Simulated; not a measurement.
# SrTiB3, RPBE: a self-consistent calculation at fixed positions

Program: an electronic-structure code (development build), plane waves with its own PAW datasets. The cell is a known structure type with other elements put in, at an estimated volume. It was generated, and needn't be a real material.

## Input

Lengths are in Å, energies in eV and positions fractional. Keys for the starting density, mixing and convergence are left out.

```yaml
crystal:
  lattice:
    - [3.787694, 0.0, 0.0]
    - [0.0, 3.787694, 0.0]
    - [0.0, 0.0, 3.787694]
  atoms:
    - { symbol: Sr, position: [0.5, 0.5, 0.5] }
    - { symbol: Ti, position: [0.0, 0.0, 0.0] }
    - { symbol: B, position: [0.5, 0.0, 0.0] }
    - { symbol: B, position: [0.0, 0.5, 0.0] }
    - { symbol: B, position: [0.0, 0.0, 0.5] }
kpoints:
  mp_grid: { grid: [5, 5, 5], shift: [0.0, 0.0, 0.0] }
magnetization:
  spin_polarized: false
scf:
  occupations: { method: fermi_dirac }
  lower_state_search: "off"
hamiltonian:
  pseudopotentials: { kind: paw }
  xc: rpbe
basis:
  ecutwfc: 420
```

## Result

- Free energy: -6517.7717 eV per cell, -1303.5543 eV per atom (its zero depends on the PAW datasets)
- Energy extrapolated to zero smearing: -6517.7181 eV per cell
- Valence electrons: 31
- k-points at the start of the run: 10
- Spin: not polarised

Electrons near each atom are the smooth valence density's integral over a sphere (radii in Å: Sr 1.40, Ti 1.40, B 1.15). The spheres may overlap, only waves up to 11 Å⁻¹ are summed, and the values aren't ionic charges.

| Atom | Electrons |
|---|---|
| Sr 1 | 8.51 |
| Ti 2 | 13.07 |
| B 3 | 3.02 |
| B 4 | 3.02 |
| B 5 | 3.02 |

Long-wave Fourier components of the smooth valence density, as its integral over the cell times exp(-iG·r), in electrons:

| h k l | d, Å | Re | Im |
|---|---|---|---|
| 0 0 1 | 3.788 | 4.60 | 0.00 |
| 0 1 0 | 3.788 | 4.60 | 0.00 |
| 1 0 0 | 3.788 | 4.60 | 0.00 |
| 0 1 1 | 2.678 | 9.71 | 0.00 |
| 0 1 -1 | 2.678 | 9.71 | 0.00 |
| 1 0 1 | 2.678 | 9.71 | 0.00 |
| 1 0 -1 | 2.678 | 9.71 | 0.00 |
| 1 1 0 | 2.678 | 9.71 | 0.00 |
| 1 -1 0 | 2.678 | 9.71 | 0.00 |
| 1 1 1 | 2.187 | 0.64 | 0.00 |
| 1 1 -1 | 2.187 | 0.64 | 0.00 |
| 1 -1 1 | 2.187 | 0.64 | 0.00 |
| 1 -1 -1 | 2.187 | 0.64 | 0.00 |
| 0 0 2 | 1.894 | 7.62 | 0.00 |

This state isn't known to be the ground state.
